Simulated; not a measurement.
# LaN2, HSE06: a self-consistent calculation at fixed positions

Program: an electronic-structure code (development build), plane waves with its own PAW datasets. The cell is a known structure type with other elements put in, then strained and with its atoms displaced. It was generated, and needn't be a real material.

## Input

Lengths are in Å, energies in eV and positions fractional. Keys for the starting density, mixing and convergence are left out.

```yaml
crystal:
  lattice:
    - [-0.087049, 3.774199, -0.016549]
    - [3.683917, -0.087049, 0.007872]
    - [1.791947, 1.857212, -3.148132]
  atoms:
    - { symbol: La, position: [0.993157, 0.992393, 0.016745] }
    - { symbol: "N", position: [0.409347, 0.39567, 0.192271] }
    - { symbol: "N", position: [0.606721, 0.591037, 0.796658] }
kpoints:
  mp_grid: { grid: [3, 3, 3], shift: [0, 0, 0] }
magnetization:
  spin_polarized: false
scf:
  occupations: { method: fermi_dirac }
hamiltonian:
  pseudopotentials: { kind: paw }
  xc: hse06
basis:
  ecutwfc: 420
```

## Result

The hybrid ran on the mesh above. Its free energy and density were then corrected to a 6×6×6 mesh, by adding the change that a PBE run showed between the two meshes.

- Free energy: -7024.3149 eV per cell, -2341.4383 eV per atom (its zero depends on the PAW datasets)
- Valence electrons: 21
- k-points at the start of the run: 14
- Spin: not polarised

Electrons near each atom are the smooth valence density's integral over a sphere (radii in Å: La 1.40, N 1.02). The spheres may overlap, only waves up to 11 Å⁻¹ are summed, and the values aren't ionic charges.

| Atom | Electrons |
|---|---|
| La 1 | 8.25 |
| N 2 | 5.43 |
| N 3 | 5.44 |

Long-wave Fourier components of the smooth valence density, as its integral over the cell times exp(-iG·r), in electrons:

| h k l | d, Å | Re | Im |
|---|---|---|---|
| 1 0 1 | 3.246 | -1.19 | -0.19 |
| 1 0 0 | 3.222 | -1.21 | 0.49 |
| 0 1 0 | 3.182 | -1.27 | -0.03 |
| 0 1 1 | 3.171 | -1.20 | -0.69 |
| 0 0 1 | 3.144 | 6.11 | -0.39 |
| 1 -1 0 | 2.698 | 9.42 | -0.58 |
| 1 1 1 | 2.575 | 8.77 | 0.11 |
| 1 -1 1 | 2.056 | 2.90 | -0.25 |
| 1 -1 -1 | 2.038 | 2.78 | -0.01 |
| 1 1 2 | 1.995 | 2.59 | -0.09 |
| 1 1 0 | 1.989 | 2.66 | 0.11 |
| 2 0 1 | 1.885 | 4.60 | -0.26 |
| 0 2 1 | 1.841 | 4.29 | 0.39 |
| 1 0 2 | 1.839 | 2.18 | -0.12 |

This state isn't known to be the ground state.
